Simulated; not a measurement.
# B3As3P2Cu2Hf2, r2SCAN: a self-consistent calculation at fixed positions

Program: an electronic-structure code (development build), plane waves with its own PAW datasets. The cell is a stack of two films. It was generated, and needn't be a real material.

## Input

Lengths are in Å, energies in eV and positions fractional. Keys for the starting density, mixing and convergence are left out.

```yaml
crystal:
  lattice:
    - [3.539159, 0.027189, -0.086549]
    - [1.746033, -2.98336, -0.027651]
    - [-0.520418, -0.108477, 20.584047]
  atoms:
    - { symbol: B, position: [0.52901, 0.260498, 0.043591] }
    - { symbol: B, position: [0.90819, 0.558515, 0.156513] }
    - { symbol: B, position: [0.183617, 0.85977, 0.273165] }
    - { symbol: As, position: [0.938301, 0.529511, 0.081762] }
    - { symbol: As, position: [0.221814, 0.861336, 0.181138] }
    - { symbol: As, position: [0.562571, 0.190812, 0.28787] }
    - { symbol: P, position: [0.192507, 0.974149, 0.473206] }
    - { symbol: P, position: [0.165943, 0.003916, 0.801953] }
    - { symbol: Cu, position: [0.144521, 0.990484, 0.605102] }
    - { symbol: Cu, position: [0.234751, 0.000904, 0.929962] }
    - { symbol: Hf, position: [0.720166, 0.70277, 0.404229] }
    - { symbol: Hf, position: [0.785241, 0.683293, 0.724479] }
kpoints:
  mp_grid: { grid: [6, 6, 1], shift: [0.0, 0.5, 0.5] }
magnetization:
  spin_polarized: false
scf:
  occupations: { method: fermi_dirac, width: 0.0805 }
  lower_state_search: "off"
hamiltonian:
  pseudopotentials: { kind: paw }
  xc: r2scan
basis:
  ecutwfc: 500
```

## Result

- Free energy: -61301.4079 eV per cell, -5108.4507 eV per atom (its zero depends on the PAW datasets)
- Energy extrapolated to zero smearing: -61301.3696 eV per cell
- Valence electrons: 154
- k-points at the start of the run: 18
- Spin: not polarised

Electrons near each atom are the smooth valence density's integral over a sphere (radii in Å: B 1.15, As 1.40, P 1.39, Cu 1.40, Hf 1.40). The spheres may overlap, only waves up to 11 Å⁻¹ are summed, and the values aren't ionic charges.

| Atom | Electrons |
|---|---|
| B 1 | 2.60 |
| B 2 | 4.17 |
| B 3 | 3.25 |
| As 4 | 15.13 |
| As 5 | 14.84 |
| As 6 | 14.62 |
| P 7 | 4.90 |
| P 8 | 4.60 |
| Cu 9 | 18.04 |
| Cu 10 | 17.90 |
| Hf 11 | 24.18 |
| Hf 12 | 23.86 |

Long-wave Fourier components of the smooth valence density, as its integral over the cell times exp(-iG·r), in electrons:

| h k l | d, Å | Re | Im |
|---|---|---|---|
| 0 0 1 | 20.564 | -6.69 | -7.06 |
| 0 0 2 | 10.282 | -13.6 | -3.83 |
| 0 0 3 | 6.855 | 17.4 | -14.3 |
| 0 0 4 | 5.141 | -12.4 | 24.8 |
| 0 0 5 | 4.113 | 1.69 | 13.9 |
| 0 0 6 | 3.427 | -52.2 | 3.96 |
| 1 0 0 | 3.066 | 14.9 | 2.29 |
| 1 0 -1 | 3.054 | 2.87 | -34.9 |
| 1 1 0 | 3.025 | -20.5 | -36.6 |
| 1 0 1 | 3.011 | 9.91 | -6.32 |
| 1 1 -1 | 3.009 | -14.3 | 3.13 |
| 0 1 0 | 2.997 | 20.3 | 33.9 |
| 1 0 -2 | 2.977 | 21.7 | 8.91 |
| 1 1 1 | 2.977 | 19.4 | -5.68 |

This state isn't known to be the ground state.
